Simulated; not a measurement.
# Si8Co2Ce3, r2SCAN: a self-consistent calculation at fixed positions

Program: an electronic-structure code (development build), plane waves with its own PAW datasets. The cell is a known structure type with other elements put in, at an estimated volume. It was generated, and needn't be a real material.

## Input

Lengths are in Å, energies in eV and positions fractional. Keys for the starting density, mixing and convergence are left out.

```yaml
crystal:
  lattice:
    - [4.045637, 0.0, 0.0]
    - [2.022819, -12.852846, 0.0]
    - [0.0, 0.0, -4.138335]
  atoms:
    - { symbol: Si, position: [0.4077, 0.1846, 0.0] }
    - { symbol: Si, position: [0.5923, 0.8154, 0.0] }
    - { symbol: Si, position: [0.4534, 0.0932, 0.5] }
    - { symbol: Si, position: [0.5466, 0.9068, 0.5] }
    - { symbol: Si, position: [0.224, 0.552, 0.0] }
    - { symbol: Si, position: [0.776, 0.448, 0.0] }
    - { symbol: Co, position: [0.1335, 0.733, 0.0] }
    - { symbol: Co, position: [0.8665, 0.267, 0.0] }
    - { symbol: Ce, position: [0.0, 0.0, 0.0] }
    - { symbol: Si, position: [0.0941, 0.8118, 0.5] }
    - { symbol: Si, position: [0.9059, 0.1882, 0.5] }
    - { symbol: Ce, position: [0.3162, 0.3676, 0.5] }
    - { symbol: Ce, position: [0.6838, 0.6324, 0.5] }
kpoints:
  mp_grid: { grid: [5, 2, 4], shift: [0.5, 0.5, 0.0] }
magnetization:
  spin_polarized: false
scf:
  occupations: { method: fermi_dirac }
  lower_state_search: standard
hamiltonian:
  pseudopotentials: { kind: paw }
  xc: r2scan
basis:
  ecutwfc: 500
```

## Result

- Free energy: -35152.2477 eV per cell, -2704.0191 eV per atom (its zero depends on the PAW datasets)
- Energy extrapolated to zero smearing: -35152.0473 eV per cell
- Valence electrons: 102
- k-points at the start of the run: 15
- Spin: not polarised

Electrons near each atom are the smooth valence density's integral over a sphere (radii in Å: Si 1.40, Co 1.39, Ce 1.40). The spheres may overlap, only waves up to 11 Å⁻¹ are summed, and the values aren't ionic charges.

| Atom | Electrons |
|---|---|
| Si 1 | 3.75 |
| Si 2 | 3.75 |
| Si 3 | 3.91 |
| Si 4 | 3.91 |
| Si 5 | 3.59 |
| Si 6 | 3.59 |
| Co 7 | 17.29 |
| Co 8 | 17.29 |
| Ce 9 | 9.41 |
| Si 10 | 3.76 |
| Si 11 | 3.76 |
| Ce 12 | 9.37 |
| Ce 13 | 9.37 |

Long-wave Fourier components of the smooth valence density, as its integral over the cell times exp(-iG·r), in electrons:

| h k l | d, Å | Re | Im |
|---|---|---|---|
| 0 1 0 | 12.853 | -2.55 | 0.00 |
| 0 2 0 | 6.426 | -24.5 | 0.00 |
| 0 3 0 | 4.284 | 16.7 | 0.00 |
| 0 0 1 | 4.138 | 22.0 | 0.00 |
| 1 0 0 | 3.996 | 17.3 | 0.00 |
| 1 1 0 | 3.996 | 17.3 | 0.00 |
| 0 1 1 | 3.939 | 5.73 | 0.00 |
| 0 1 -1 | 3.939 | 5.73 | 0.00 |
| 1 2 0 | 3.658 | -8.91 | 0.00 |
| 1 -1 0 | 3.658 | -8.91 | 0.00 |
| 0 2 1 | 3.479 | -18.5 | 0.00 |
| 0 2 -1 | 3.479 | -18.5 | 0.00 |
| 0 4 0 | 3.213 | 17.7 | 0.00 |
| 1 -2 0 | 3.179 | -15.0 | 0.00 |

This state isn't known to be the ground state.
